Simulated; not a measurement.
# H2Hf, r2SCAN: a self-consistent calculation at fixed positions

Program: an electronic-structure code (development build), plane waves with its own PAW datasets. The cell is disordered. It was generated, and needn't be a real material.

## Input

Lengths are in Å, energies in eV and positions fractional. Keys for the starting density, mixing and convergence are left out.

```yaml
crystal:
  lattice:
    - [3.361132, -0.043674, 0.265354]
    - [-0.25151, 3.174848, -0.26058]
    - [-0.192313, 0.1913, 2.782549]
  atoms:
    - { symbol: H, position: [0.880738, 0.448399, 0.024851] }
    - { symbol: H, position: [0.851566, 0.107972, 0.268093] }
    - { symbol: Hf, position: [0.337914, 0.927793, 0.85776] }
kpoints:
  mp_grid: { grid: [5, 6, 6], shift: [0.5, 0.5, 0.5] }
magnetization:
  spin_polarized: false
scf:
  occupations: { method: fermi_dirac }
  lower_state_search: "off"
hamiltonian:
  pseudopotentials: { kind: paw }
  xc: r2scan
basis:
  ecutwfc: 500
```

## Result

- Free energy: -15764.1431 eV per cell, -5254.7144 eV per atom (its zero depends on the PAW datasets)
- Energy extrapolated to zero smearing: -15764.1300 eV per cell
- Valence electrons: 28
- k-points at the start of the run: 90
- Spin: not polarised

Electrons near each atom are the smooth valence density's integral over a sphere (radii in Å: H 0.66, Hf 1.40). The spheres may overlap, only waves up to 11 Å⁻¹ are summed, and the values aren't ionic charges.

| Atom | Electrons |
|---|---|
| H 1 | 0.63 |
| H 2 | 0.66 |
| Hf 3 | 24.04 |

Long-wave Fourier components of the smooth valence density, as its integral over the cell times exp(-iG·r), in electrons:

| h k l | d, Å | Re | Im |
|---|---|---|---|
| 1 0 0 | 3.356 | -8.83 | -14.8 |
| 0 1 0 | 3.180 | 16.1 | 7.25 |
| 0 0 1 | 2.796 | 10.9 | 12.1 |
| 1 -1 0 | 2.430 | -13.0 | -7.63 |
| 1 1 0 | 2.203 | -1.15 | -13.7 |
| 1 0 1 | 2.156 | 5.17 | -12.4 |
| 1 0 -1 | 2.139 | -13.0 | -1.04 |
| 0 1 -1 | 2.107 | 11.4 | -5.20 |
| 0 1 1 | 2.092 | 2.06 | 12.0 |
| 1 -1 1 | 1.844 | -1.20 | -11.1 |
| 1 -1 -1 | 1.824 | -10.9 | 3.31 |
| 1 1 1 | 1.731 | 7.04 | -7.57 |
| 1 1 -1 | 1.730 | -8.66 | -5.43 |
| 2 0 0 | 1.678 | -4.46 | 9.33 |

This state isn't known to be the ground state.
